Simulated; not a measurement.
# CdIn2Te4, r2SCAN: a self-consistent calculation at fixed positions

Program: an electronic-structure code (development build), plane waves with its own PAW datasets. The cell is strained, with displaced atoms. It was generated, and needn't be a real material.

## Input

Lengths are in Å, energies in eV and positions fractional. Keys for the starting density, mixing and convergence are left out.

```yaml
crystal:
  lattice:
    - [-0.067492, 6.46929, -0.075574]
    - [6.22411, -0.067492, -0.00474]
    - [3.083045, 3.276418, -6.048762]
  atoms:
    - { symbol: Cd, position: [0.979993, 0.001045, 0.029371] }
    - { symbol: In, position: [0.480163, 0.478906, 0.992557] }
    - { symbol: In, position: [0.750998, 0.283318, 0.470975] }
    - { symbol: Te, position: [0.380119, 0.407668, 0.726468] }
    - { symbol: Te, position: [0.660633, 0.191535, 0.246768] }
    - { symbol: Te, position: [0.912895, 0.879246, 0.740157] }
    - { symbol: Te, position: [0.126358, 0.634498, 0.249744] }
kpoints:
  mp_grid: { grid: [3, 3, 3], shift: [0.5, 0.0, 0.5] }
magnetization:
  spin_polarized: false
scf:
  occupations: { method: fermi_dirac }
  lower_state_search: "off"
hamiltonian:
  pseudopotentials: { kind: paw }
  xc: r2scan
basis:
  ecutwfc: 500
```

## Result

- Free energy: -47471.7713 eV per cell, -6781.6816 eV per atom (its zero depends on the PAW datasets)
- Energy extrapolated to zero smearing: -47471.7713 eV per cell
- Valence electrons: 110
- k-points at the start of the run: 14
- Spin: not polarised

Electrons near each atom are the smooth valence density's integral over a sphere (radii in Å: Cd 1.40, In 1.40, Te 1.40). The spheres may overlap, only waves up to 11 Å⁻¹ are summed, and the values aren't ionic charges.

| Atom | Electrons |
|---|---|
| Cd 1 | 18.82 |
| In 2 | 11.51 |
| In 3 | 11.83 |
| Te 4 | 14.25 |
| Te 5 | 14.49 |
| Te 6 | 14.09 |
| Te 7 | 14.26 |

Long-wave Fourier components of the smooth valence density, as its integral over the cell times exp(-iG·r), in electrons:

| h k l | d, Å | Re | Im |
|---|---|---|---|
| 0 0 1 | 6.007 | 15.0 | -4.86 |
| 1 0 1 | 5.753 | 13.3 | -12.8 |
| 1 0 0 | 5.638 | 10.8 | 11.2 |
| 0 1 1 | 5.530 | 3.60 | 8.44 |
| 0 1 0 | 5.521 | -0.85 | -12.4 |
| 1 -1 0 | 4.532 | 16.1 | -3.36 |
| 1 1 1 | 4.437 | 13.7 | -2.19 |
| 1 -1 1 | 3.646 | 27.2 | 45.8 |
| 1 1 2 | 3.600 | 23.4 | -40.9 |
| 1 -1 -1 | 3.591 | 31.3 | -38.5 |
| 1 1 0 | 3.539 | 43.8 | 42.1 |
| 1 0 2 | 3.442 | -1.27 | 3.73 |
| 0 1 2 | 3.371 | 9.58 | -13.4 |
| 1 0 -1 | 3.368 | 1.48 | -2.94 |

This state isn't known to be the ground state.
